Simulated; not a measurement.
# Ti2O6Ba2, r2SCAN: a self-consistent calculation at fixed positions

Program: an electronic-structure code (development build), plane waves with its own PAW datasets. The cell matches entry 1525437 of the Crystallography Open Database, at 1.025 times its volume per atom.

## Input

Lengths are in Å, energies in eV and positions fractional. Keys for the starting density, mixing and convergence are left out.

```yaml
crystal:
  lattice:
    - [4.02422941, 4.02422941, 0.0]
    - [0.0, 4.02422941, 4.0580041]
    - [4.02422941, 0.0, 4.0580041]
  atoms:
    - { symbol: Ti, position: [0.245, 0.255, 0.255] }
    - { symbol: Ti, position: [0.745, 0.755, 0.755] }
    - { symbol: O, position: [0.0105, 0.9895, 0.4895] }
    - { symbol: O, position: [0.5105, 0.4895, 0.9895] }
    - { symbol: O, position: [0.0105, 0.4895, 0.9895] }
    - { symbol: O, position: [0.5105, 0.9895, 0.4895] }
    - { symbol: O, position: [0.011, 0.489, 0.489] }
    - { symbol: O, position: [0.511, 0.989, 0.989] }
    - { symbol: Ba, position: [0.0, 0.0, 0.0] }
    - { symbol: Ba, position: [0.5, 0.5, 0.5] }
kpoints:
  mp_grid: { grid: [4, 4, 4], shift: [0.0, 0.5, 0.5] }
magnetization:
  spin_polarized: false
scf:
  occupations: { method: fermi_dirac }
hamiltonian:
  pseudopotentials: { kind: paw }
  xc: r2scan
basis:
  ecutwfc: 500
```

## Result

- Free energy: -20367.5695 eV per cell, -2036.7570 eV per atom (its zero depends on the PAW datasets)
- Energy extrapolated to zero smearing: -20367.5695 eV per cell
- Valence electrons: 80
- k-points at the start of the run: 11
- Spin: not polarised

Electrons near each atom are the smooth valence density's integral over a sphere (radii in Å: Ti 1.40, O 0.95, Ba 1.40). The spheres may overlap, only waves up to 11 Å⁻¹ are summed, and the values aren't ionic charges.

| Atom | Electrons |
|---|---|
| Ti 1 | 11.57 |
| Ti 2 | 11.57 |
| O 3 | 5.73 |
| O 4 | 5.73 |
| O 5 | 5.73 |
| O 6 | 5.73 |
| O 7 | 5.73 |
| O 8 | 5.73 |
| Ba 9 | 7.43 |
| Ba 10 | 7.43 |

Long-wave Fourier components of the smooth valence density, as its integral over the cell times exp(-iG·r), in electrons:

| h k l | d, Å | Re | Im |
|---|---|---|---|
| 0 1 1 | 4.058 | -17.0 | -0.19 |
| 1 0 1 | 4.024 | -17.0 | 0.00 |
| 1 1 0 | 4.024 | -17.0 | 0.00 |
| 1 0 -1 | 2.857 | 11.2 | 2.13 |
| 1 1 2 | 2.857 | 11.2 | -2.13 |
| 1 2 1 | 2.857 | 11.2 | -2.13 |
| 1 -1 0 | 2.857 | 11.2 | 2.13 |
| 0 1 -1 | 2.846 | 11.0 | 0.00 |
| 2 1 1 | 2.846 | 11.0 | 0.00 |
| 0 0 2 | 2.330 | 14.2 | 3.72 |
| 0 2 0 | 2.330 | 14.2 | 3.72 |
| 2 0 0 | 2.330 | 14.2 | -3.72 |
| 2 2 2 | 2.330 | 14.2 | 3.72 |
| 0 2 2 | 2.029 | 29.6 | 3.79 |

This state isn't known to be the ground state.
